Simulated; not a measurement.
# Sm2Cl4, PBE +U: a self-consistent calculation at fixed positions

Program: an electronic-structure code (development build), plane waves with its own PAW datasets. The cell is a known structure type with other elements put in, at an estimated volume. It was generated, and needn't be a real material.

## Input

Lengths are in Å, energies in eV and positions fractional. Keys for the starting density, mixing and convergence are left out.

```yaml
crystal:
  lattice:
    - [3.50389264, 3.50389264, 0.0]
    - [-3.50389264, 3.50389264, 0.0]
    - [0.0, 0.0, 7.00778528]
  atoms:
    - { symbol: Sm, position: [0.0, 0.0, 0.0], spin: 6.0 }
    - { symbol: Sm, position: [0.5, 0.5, 0.5], spin: 6.0 }
    - { symbol: Cl, position: [0.5, 0.0, 0.25] }
    - { symbol: Cl, position: [0.0, 0.5, 0.75] }
    - { symbol: Cl, position: [0.5, 0.0, 0.75] }
    - { symbol: Cl, position: [0.0, 0.5, 0.25] }
kpoints:
  mp_grid: { grid: [4, 4, 3], shift: [0.0, 0.0, 0.5] }
magnetization:
  spin_polarized: true
scf:
  occupations: { method: fermi_dirac }
hamiltonian:
  pseudopotentials: { kind: paw }
  xc: pbe
  hubbard:
    projectors: all-electron-ortho-atomic
    sites: [{ species: Sm, l: f, u_eff: 2.9 }]
basis:
  ecutwfc: 420
```

## Result

- Free energy: -20820.8900 eV per cell, -3470.1483 eV per atom (its zero depends on the PAW datasets)
- Energy extrapolated to zero smearing: -20820.8900 eV per cell
- Valence electrons: 60
- k-points at the start of the run: 12
- Spin: collinear
- Total spin moment of the cell: about 12.0 μB

Electrons near each atom are the smooth valence density's integral over a sphere (radii in Å: Sm 1.40, Cl 1.28). The spheres may overlap, only waves up to 11 Å⁻¹ are summed, and the values aren't ionic charges. The spin moments are the program's own, from other spheres that don't overlap.

| Atom | Electrons | Spin moment, μB |
|---|---|---|
| Sm 1 | 13.73 | 5.88 |
| Sm 2 | 13.73 | 5.88 |
| Cl 3 | 6.25 | -0.01 |
| Cl 4 | 6.25 | -0.01 |
| Cl 5 | 6.25 | -0.01 |
| Cl 6 | 6.25 | -0.01 |

Long-wave Fourier components of the smooth valence density, as the integral over the cell of the density times exp(-iG·r), in electrons:

| h k l | d, Å | Re | Im |
|---|---|---|---|
| 0 1 1 | 4.046 | 22.1 | 0.00 |
| 0 1 -1 | 4.046 | 22.1 | 0.00 |
| 1 0 1 | 4.046 | 22.1 | 0.00 |
| 1 0 -1 | 4.046 | 22.1 | 0.00 |
| 1 1 0 | 3.504 | 2.92 | 0.00 |
| 0 0 2 | 3.504 | 2.92 | 0.00 |
| 1 -1 0 | 3.504 | 2.92 | 0.00 |
| 0 2 0 | 2.478 | 24.7 | 0.00 |
| 1 1 2 | 2.478 | 24.7 | 0.00 |
| 1 1 -2 | 2.478 | 24.7 | 0.00 |
| 1 -1 2 | 2.478 | 24.7 | 0.00 |
| 1 -1 -2 | 2.478 | 24.7 | 0.00 |
| 2 0 0 | 2.478 | 24.7 | 0.00 |
| 1 2 1 | 2.113 | 11.7 | 0.00 |

This state isn't known to be the ground state. An open f shell has many self-consistent states, and a run often ends in a higher one.
